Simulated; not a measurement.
# Fe2H8Na2, PBE: a self-consistent calculation at fixed positions

Program: an electronic-structure code (development build), plane waves with its own PAW datasets. The cell is a known structure type with other elements put in, then strained and with its atoms displaced. It was generated, and needn't be a real material.

## Input

Lengths are in Å, energies in eV and positions fractional. Keys for the starting density, mixing and convergence are left out.

```yaml
crystal:
  lattice:
    - [-0.023753, 4.997338, -0.073804]
    - [4.926123, -0.023753, -0.083499]
    - [2.545526, 2.57018, -5.674518]
  atoms:
    - { symbol: Fe, position: [0.494757, 0.506268, 0.00121], spin: 4.0 }
    - { symbol: Fe, position: [0.249554, 0.743825, 0.498707], spin: -4.0 }
    - { symbol: H, position: [0.310645, 0.901382, 0.648196] }
    - { symbol: H, position: [0.661987, 0.283501, 0.148951] }
    - { symbol: H, position: [0.038314, 0.438364, 0.650859] }
    - { symbol: H, position: [0.185728, 0.573287, 0.146922] }
    - { symbol: H, position: [0.44125, 0.338448, 0.849441] }
    - { symbol: H, position: [0.089371, 0.963012, 0.347592] }
    - { symbol: H, position: [0.709169, 0.806993, 0.85249] }
    - { symbol: H, position: [0.549308, 0.684882, 0.357478] }
    - { symbol: Na, position: [0.009607, 9.1e-05, 0.99906] }
    - { symbol: Na, position: [0.747358, 0.251637, 0.49799] }
kpoints:
  mp_grid: { grid: [4, 4, 3], shift: [0.0, 0.0, 0.5] }
magnetization:
  spin_polarized: true
scf:
  occupations: { method: fermi_dirac }
hamiltonian:
  pseudopotentials: { kind: paw }
  xc: pbe
basis:
  ecutwfc: 420
```

## Result

- Free energy: -12056.4196 eV per cell, -1004.7016 eV per atom (its zero depends on the PAW datasets)
- Energy extrapolated to zero smearing: -12056.3556 eV per cell
- Valence electrons: 58
- k-points at the start of the run: 26
- Spin: collinear
- Total spin moment of the cell: about 0.1 μB

Electrons near each atom are the smooth valence density's integral over a sphere (radii in Å: Fe 1.40, H 0.66, Na 1.40). The spheres may overlap, only waves up to 11 Å⁻¹ are summed, and the values aren't ionic charges. The spin moments are the program's own, from other spheres that don't overlap.

| Atom | Electrons | Spin moment, μB |
|---|---|---|
| Fe 1 | 15.65 | 2.37 |
| Fe 2 | 15.74 | -2.33 |
| H 3 | 0.67 | -0.01 |
| H 4 | 0.65 | 0.01 |
| H 5 | 0.70 | 0.00 |
| H 6 | 0.68 | 0.01 |
| H 7 | 0.66 | 0.02 |
| H 8 | 0.66 | -0.01 |
| H 9 | 0.70 | 0.01 |
| H 10 | 0.70 | -0.01 |
| Na 11 | 8.23 | 0.00 |
| Na 12 | 8.22 | 0.00 |

Long-wave Fourier components of the smooth valence density, as its integral over the cell times exp(-iG·r), in electrons:

| h k l | d, Å | Re | Im |
|---|---|---|---|
| 0 0 1 | 5.592 | 0.00 | -0.25 |
| 1 0 1 | 4.613 | -6.55 | 5.89 |
| 0 1 1 | 4.564 | -5.94 | -6.03 |
| 1 0 0 | 4.511 | -6.69 | -7.53 |
| 0 1 0 | 4.451 | -7.15 | 7.15 |
| 1 -1 0 | 3.525 | -0.17 | 0.73 |
| 1 1 1 | 3.489 | -0.02 | -1.30 |
| 1 0 2 | 3.031 | -5.78 | -6.22 |
| 0 1 2 | 3.022 | -6.09 | 6.32 |
| 1 1 2 | 3.022 | 36.1 | 0.22 |
| 1 -1 -1 | 2.986 | 35.8 | -0.08 |
| 1 -1 1 | 2.978 | 35.7 | 0.29 |
| 1 0 -1 | 2.946 | -5.32 | 4.69 |
| 0 1 -1 | 2.925 | -4.92 | -5.07 |

This state isn't known to be the ground state.
